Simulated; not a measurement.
# BaS2Li2Si2, BLYP: a self-consistent calculation at fixed positions

Program: an electronic-structure code (development build), plane waves with its own PAW datasets. The cell is a known structure type with other elements put in, at an estimated volume. It was generated, and needn't be a real material.

## Input

Lengths are in Å, energies in eV and positions fractional. Keys for the starting density, mixing and convergence are left out.

```yaml
crystal:
  lattice:
    - [2.383939, 4.1291, 0.0]
    - [-2.383939, 4.1291, 0.0]
    - [-2.383939, 1.376363, 9.044181]
  atoms:
    - { symbol: Ba, position: [0.0, 0.0, 0.0] }
    - { symbol: S, position: [0.86439, 0.27122, 0.59317] }
    - { symbol: S, position: [0.13561, 0.72878, 0.40683] }
    - { symbol: Li, position: [0.42941, 0.14118, 0.28823] }
    - { symbol: Li, position: [0.57059, 0.85882, 0.71177] }
    - { symbol: Si, position: [0.7579, 0.4842, 0.2737] }
    - { symbol: Si, position: [0.2421, 0.5158, 0.7263] }
kpoints:
  mp_grid: { grid: [5, 5, 2], shift: [0.0, 0.0, 0.0] }
magnetization:
  spin_polarized: false
scf:
  occupations: { method: fermi_dirac, width: 0.0128 }
  lower_state_search: "off"
hamiltonian:
  pseudopotentials: { kind: paw }
  xc: blyp
basis:
  ecutwfc: 420
```

## Result

- Free energy: -9470.2868 eV per cell, -1352.8981 eV per atom (its zero depends on the PAW datasets)
- Energy extrapolated to zero smearing: -9470.2842 eV per cell
- Valence electrons: 36
- k-points at the start of the run: 18
- Spin: not polarised

Electrons near each atom are the smooth valence density's integral over a sphere (radii in Å: Ba 1.40, S 1.32, Li 1.40, Si 1.40). The spheres may overlap, only waves up to 11 Å⁻¹ are summed, and the values aren't ionic charges.

| Atom | Electrons |
|---|---|
| Ba 1 | 7.33 |
| S 2 | 5.05 |
| S 3 | 5.05 |
| Li 4 | 2.56 |
| Li 5 | 2.56 |
| Si 6 | 2.81 |
| Si 7 | 2.81 |

Long-wave Fourier components of the smooth valence density, as its integral over the cell times exp(-iG·r), in electrons:

| h k l | d, Å | Re | Im |
|---|---|---|---|
| 0 0 1 | 9.044 | -2.93 | 0.00 |
| 0 0 2 | 4.522 | 0.68 | 0.00 |
| 0 1 1 | 4.082 | 6.70 | 0.00 |
| 1 1 0 | 4.082 | 6.70 | 0.00 |
| 1 0 0 | 4.082 | 6.70 | 0.00 |
| 0 1 0 | 3.950 | 3.00 | 0.00 |
| 1 1 1 | 3.950 | 2.99 | 0.00 |
| 1 0 -1 | 3.950 | 2.99 | 0.00 |
| 0 1 2 | 3.527 | 0.08 | 0.00 |
| 1 0 1 | 3.527 | 0.09 | 0.00 |
| 1 1 -1 | 3.527 | 0.09 | 0.00 |
| 0 1 -1 | 3.286 | 4.17 | 0.00 |
| 1 1 2 | 3.286 | 4.17 | 0.00 |
| 1 0 -2 | 3.286 | 4.17 | 0.00 |

This state isn't known to be the ground state.
